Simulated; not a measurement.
# Ta2Y2O8, a composed functional: a self-consistent calculation at fixed positions

Program: an electronic-structure code (development build), plane waves with its own PAW datasets. The cell is a known structure type with other elements put in, at an estimated volume. It was generated, and needn't be a real material.

## Input

Lengths are in Å, energies in eV and positions fractional. Keys for the starting density, mixing and convergence are left out.

```yaml
crystal:
  lattice:
    - [5.359127, 0.0, 0.0]
    - [0.0, 5.514126, 0.0]
    - [-0.579849, 0.0, 5.137063]
  atoms:
    - { symbol: Ta, position: [0.25, 0.3049, 0.0] }
    - { symbol: Ta, position: [0.75, 0.6951, 0.0] }
    - { symbol: "Y", position: [0.25, 0.7662, 0.5] }
    - { symbol: "Y", position: [0.75, 0.2338, 0.5] }
    - { symbol: O, position: [0.4947, 0.4351, 0.2692] }
    - { symbol: O, position: [0.0053, 0.4351, 0.7308] }
    - { symbol: O, position: [0.5053, 0.5649, 0.7308] }
    - { symbol: O, position: [0.9947, 0.5649, 0.2692] }
    - { symbol: O, position: [0.0981, 0.0832, 0.2507] }
    - { symbol: O, position: [0.4019, 0.0832, 0.7493] }
    - { symbol: O, position: [0.9019, 0.9168, 0.7493] }
    - { symbol: O, position: [0.5981, 0.9168, 0.2507] }
kpoints:
  mp_grid: { grid: [4, 3, 4], shift: [0.5, 0.0, 0.0] }
magnetization:
  spin_polarized: false
scf:
  occupations: { method: fermi_dirac, width: 0.0147 }
  lower_state_search: "off"
hamiltonian:
  pseudopotentials: { kind: paw }
  xc: { exchange: r2scan, correlation: pbesol }
basis:
  ecutwfc: 500
```

## Result

- Free energy: -32223.6743 eV per cell, -2685.3062 eV per atom (its zero depends on the PAW datasets)
- Energy extrapolated to zero smearing: -32223.6743 eV per cell
- Valence electrons: 96
- k-points at the start of the run: 16
- Spin: not polarised

Electrons near each atom are the smooth valence density's integral over a sphere (radii in Å: Ta 1.40, Y 1.40, O 0.95). The spheres may overlap, only waves up to 11 Å⁻¹ are summed, and the values aren't ionic charges.

| Atom | Electrons |
|---|---|
| Ta 1 | 11.42 |
| Ta 2 | 11.42 |
| Y 3 | 9.16 |
| Y 4 | 9.16 |
| O 5 | 5.86 |
| O 6 | 5.86 |
| O 7 | 5.86 |
| O 8 | 5.86 |
| O 9 | 5.73 |
| O 10 | 5.73 |
| O 11 | 5.73 |
| O 12 | 5.73 |

Long-wave Fourier components of the smooth valence density, as its integral over the cell times exp(-iG·r), in electrons:

| h k l | d, Å | Re | Im |
|---|---|---|---|
| 0 1 0 | 5.514 | -5.97 | 0.00 |
| 0 0 1 | 5.137 | 0.38 | 0.00 |
| 1 1 0 | 3.831 | -8.25 | 0.00 |
| 1 -1 0 | 3.831 | 8.25 | 0.00 |
| 0 1 1 | 3.759 | -4.39 | 0.00 |
| 0 1 -1 | 3.759 | -4.39 | 0.00 |
| 1 1 -1 | 3.197 | -23.7 | 0.00 |
| 1 -1 -1 | 3.197 | 23.7 | 0.00 |
| 1 1 1 | 2.959 | -22.3 | 0.00 |
| 1 -1 1 | 2.959 | 22.3 | 0.00 |
| 0 2 0 | 2.757 | 2.06 | 0.00 |
| 2 0 0 | 2.663 | 2.04 | 0.00 |
| 0 0 2 | 2.568 | -12.9 | 0.00 |
| 2 0 -1 | 2.480 | 10.3 | 0.00 |

This state isn't known to be the ground state.
